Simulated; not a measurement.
# Ge2Cd2Ba, r2SCAN: a self-consistent calculation at fixed positions

Program: an electronic-structure code (development build), plane waves with its own PAW datasets. The cell is strained, with displaced atoms. It was generated, and needn't be a real material.

## Input

Lengths are in Å, energies in eV and positions fractional. Keys for the starting density, mixing and convergence are left out.

```yaml
crystal:
  lattice:
    - [0.004906, 4.741293, 0.003339]
    - [4.718442, 0.004906, -0.007773]
    - [2.371178, 2.369017, -5.754023]
  atoms:
    - { symbol: Ge, position: [0.402739, 0.363213, 0.222657] }
    - { symbol: Ge, position: [0.623581, 0.588023, 0.77662] }
    - { symbol: Cd, position: [0.739588, 0.250814, 0.505891] }
    - { symbol: Cd, position: [0.25054, 0.736669, 0.498503] }
    - { symbol: Ba, position: [0.033726, 0.981867, 0.991367] }
kpoints:
  mp_grid: { grid: [4, 4, 3], shift: [0.0, 0.0, 0.5] }
magnetization:
  spin_polarized: false
scf:
  occupations: { method: cold, width: 0.1054 }
  lower_state_search: "off"
hamiltonian:
  pseudopotentials: { kind: paw }
  xc: r2scan
basis:
  ecutwfc: 500
```

## Result

- Free energy: -31108.6117 eV per cell, -6221.7223 eV per atom (its zero depends on the PAW datasets)
- Energy extrapolated to zero smearing: -31108.6120 eV per cell
- Valence electrons: 78
- k-points at the start of the run: 26
- Spin: not polarised

Electrons near each atom are the smooth valence density's integral over a sphere (radii in Å: Ge 1.40, Cd 1.40, Ba 1.40). The spheres may overlap, only waves up to 11 Å⁻¹ are summed, and the values aren't ionic charges.

| Atom | Electrons |
|---|---|
| Ge 1 | 12.91 |
| Ge 2 | 12.93 |
| Cd 3 | 18.75 |
| Cd 4 | 18.74 |
| Ba 5 | 7.34 |

Long-wave Fourier components of the smooth valence density, as its integral over the cell times exp(-iG·r), in electrons:

| h k l | d, Å | Re | Im |
|---|---|---|---|
| 0 0 1 | 5.752 | -24.1 | 0.88 |
| 1 0 0 | 4.386 | -13.3 | 0.23 |
| 1 0 1 | 4.381 | -11.6 | 0.52 |
| 0 1 1 | 4.370 | -9.76 | -1.74 |
| 0 1 0 | 4.360 | -13.2 | -2.10 |
| 1 1 1 | 3.348 | -4.27 | -0.32 |
| 1 -1 0 | 3.341 | -4.98 | -5.85 |
| 1 0 -1 | 2.984 | 14.5 | -1.63 |
| 0 1 2 | 2.981 | 10.5 | 2.24 |
| 1 0 2 | 2.979 | 13.6 | -1.12 |
| 0 1 -1 | 2.971 | 13.7 | 1.72 |
| 1 1 2 | 2.895 | 32.5 | 1.40 |
| 1 -1 -1 | 2.893 | 32.4 | -1.83 |
| 1 1 0 | 2.892 | 32.6 | 1.77 |

This state isn't known to be the ground state.
